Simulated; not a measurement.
# Cs2PdCl4, a composed functional: a self-consistent calculation at fixed positions

Program: an electronic-structure code (development build), plane waves with its own PAW datasets. The cell is strained, with displaced atoms. It was generated, and needn't be a real material.

## Input

Lengths are in Å, energies in eV and positions fractional. Keys for the starting density, mixing and convergence are left out.

```yaml
crystal:
  lattice:
    - [7.580312, 0.117888, 0.060833]
    - [0.117888, 7.712118, 0.07291]
    - [0.038384, 0.046005, 4.583398]
  atoms:
    - { symbol: Cs, position: [0.023657, 0.514967, 0.391388] }
    - { symbol: Cs, position: [0.503758, 0.97091, 0.48817] }
    - { symbol: Pd, position: [0.960734, 0.014935, 0.001538] }
    - { symbol: Cl, position: [0.248291, 0.212755, 0.027644] }
    - { symbol: Cl, position: [0.767813, 0.242387, 0.98887] }
    - { symbol: Cl, position: [0.751305, 0.775986, 0.035875] }
    - { symbol: Cl, position: [0.218207, 0.788777, 0.030073] }
kpoints:
  mp_grid: { grid: [3, 3, 4], shift: [0.0, 0.5, 0.5] }
magnetization:
  spin_polarized: false
scf:
  occupations: { method: fermi_dirac }
  lower_state_search: "off"
hamiltonian:
  pseudopotentials: { kind: paw }
  xc:
    exchange: { pbe: { weight: 1.0, kappa: 0.88, mu: 0.1183 } }
    correlation: { pbe: { weight: 1.0, beta: 0.0701 } }
basis:
  ecutwfc: 420
```

## Result

- Free energy: -22265.2495 eV per cell, -3180.7499 eV per atom (its zero depends on the PAW datasets)
- Energy extrapolated to zero smearing: -22265.2436 eV per cell
- Valence electrons: 64
- k-points at the start of the run: 18
- Spin: not polarised

Electrons near each atom are the smooth valence density's integral over a sphere (radii in Å: Cs 1.40, Pd 1.40, Cl 1.28). The spheres may overlap, only waves up to 11 Å⁻¹ are summed, and the values aren't ionic charges.

| Atom | Electrons |
|---|---|
| Cs 1 | 6.70 |
| Cs 2 | 6.70 |
| Pd 3 | 17.07 |
| Cl 4 | 6.11 |
| Cl 5 | 6.23 |
| Cl 6 | 6.17 |
| Cl 7 | 6.16 |

Long-wave Fourier components of the smooth valence density, as its integral over the cell times exp(-iG·r), in electrons:

| h k l | d, Å | Re | Im |
|---|---|---|---|
| 0 1 0 | 7.708 | 20.9 | 0.35 |
| 1 0 0 | 7.577 | 18.1 | 3.18 |
| 1 1 0 | 5.488 | 3.35 | 1.85 |
| 1 -1 0 | 5.323 | 2.85 | 4.79 |
| 0 0 1 | 4.582 | 25.8 | -6.67 |
| 0 1 1 | 3.972 | 17.7 | -0.76 |
| 1 0 1 | 3.949 | 14.5 | 0.94 |
| 0 1 -1 | 3.906 | 14.0 | -4.42 |
| 1 0 -1 | 3.894 | 17.1 | 6.58 |
| 0 2 0 | 3.854 | 4.56 | -0.60 |
| 2 0 0 | 3.788 | 2.51 | 4.11 |
| 1 1 1 | 3.562 | 20.6 | 4.93 |
| 1 2 0 | 3.478 | 10.6 | -2.25 |
| 1 -1 -1 | 3.476 | 19.2 | 0.54 |

This state isn't known to be the ground state.
